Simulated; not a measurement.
# GeV4Se8, a composed functional +U: a self-consistent calculation at fixed positions

Program: an electronic-structure code (development build), plane waves with its own PAW datasets. The cell is a known structure type with other elements put in, at an estimated volume. It was generated, and needn't be a real material.

## Input

Lengths are in Å, energies in eV and positions fractional. Keys for the starting density, mixing and convergence are left out.

```yaml
crystal:
  lattice:
    - [0.0, 5.094923, 5.094923]
    - [5.094923, 0.0, 5.094923]
    - [5.094923, 5.094923, 0.0]
  atoms:
    - { symbol: Ge, position: [0.0, 0.0, 0.0] }
    - { symbol: V, position: [0.6034, 0.6034, 0.6034] }
    - { symbol: V, position: [0.1898, 0.6034, 0.6034] }
    - { symbol: V, position: [0.6034, 0.6034, 0.1898] }
    - { symbol: V, position: [0.6034, 0.1898, 0.6034] }
    - { symbol: Se, position: [0.3678, 0.3678, 0.3678] }
    - { symbol: Se, position: [0.8966, 0.3678, 0.3678] }
    - { symbol: Se, position: [0.3678, 0.3678, 0.8966] }
    - { symbol: Se, position: [0.3678, 0.8966, 0.3678] }
    - { symbol: Se, position: [0.8637, 0.8637, 0.8637] }
    - { symbol: Se, position: [0.4089, 0.8637, 0.8637] }
    - { symbol: Se, position: [0.8637, 0.8637, 0.4089] }
    - { symbol: Se, position: [0.8637, 0.4089, 0.8637] }
kpoints:
  mp_grid: { grid: [3, 3, 3], shift: [0.0, 0.0, 0.0] }
magnetization:
  spin_polarized: false
scf:
  occupations: { method: cold, width: 0.0145 }
  lower_state_search: "off"
hamiltonian:
  pseudopotentials: { kind: paw }
  xc: { exchange: { rpbe: 0.45, pbe: 0.55 }, correlation: pbe }
  hubbard:
    projectors: all-electron-ortho-atomic
    sites: [{ species: V, l: d, u_eff: 1.85 }]
basis:
  ecutwfc: 420
```

## Result

- Free energy: -59728.7897 eV per cell, -4594.5223 eV per atom (its zero depends on the PAW datasets)
- Energy extrapolated to zero smearing: -59728.7896 eV per cell
- Valence electrons: 194
- k-points at the start of the run: 4
- Spin: not polarised

Electrons near each atom are the smooth valence density's integral over a sphere (radii in Å: Ge 1.40, V 1.40, Se 1.40). The spheres may overlap, only waves up to 11 Å⁻¹ are summed, and the values aren't ionic charges.

| Atom | Electrons |
|---|---|
| Ge 1 | 13.07 |
| V 2 | 12.27 |
| V 3 | 12.27 |
| V 4 | 12.27 |
| V 5 | 12.27 |
| Se 6 | 15.15 |
| Se 7 | 15.15 |
| Se 8 | 15.15 |
| Se 9 | 15.15 |
| Se 10 | 15.08 |
| Se 11 | 15.08 |
| Se 12 | 15.08 |
| Se 13 | 15.08 |

Eigenvalues of the Hubbard occupation matrices (for one spin):

- V 2 3d: 0.31 0.31 0.43 0.43 0.45
- V 3 3d: 0.31 0.31 0.43 0.43 0.45
- V 4 3d: 0.31 0.31 0.43 0.43 0.45
- V 5 3d: 0.31 0.31 0.43 0.43 0.45

Long-wave Fourier components of the smooth valence density, as its integral over the cell times exp(-iG·r), in electrons:

| h k l | d, Å | Re | Im |
|---|---|---|---|
| 0 0 1 | 5.883 | -12.1 | 11.6 |
| 0 1 0 | 5.883 | -12.1 | 11.6 |
| 1 0 0 | 5.883 | -12.1 | 11.6 |
| 1 1 1 | 5.883 | -12.1 | -11.6 |
| 0 1 1 | 5.095 | 10.9 | 0.00 |
| 1 0 1 | 5.095 | 10.9 | 0.00 |
| 1 1 0 | 5.095 | 10.9 | 0.00 |
| 0 1 -1 | 3.603 | 14.5 | 0.00 |
| 1 0 -1 | 3.603 | 14.5 | 0.00 |
| 1 1 2 | 3.603 | 14.5 | 0.00 |
| 1 2 1 | 3.603 | 14.5 | 0.00 |
| 1 -1 0 | 3.603 | 14.5 | 0.00 |
| 2 1 1 | 3.603 | 14.5 | 0.00 |
| 0 1 2 | 3.072 | 17.6 | 10.6 |

A later search on this cell and these settings reached a state 1.0 meV per atom lower, so the state above isn't the ground state.
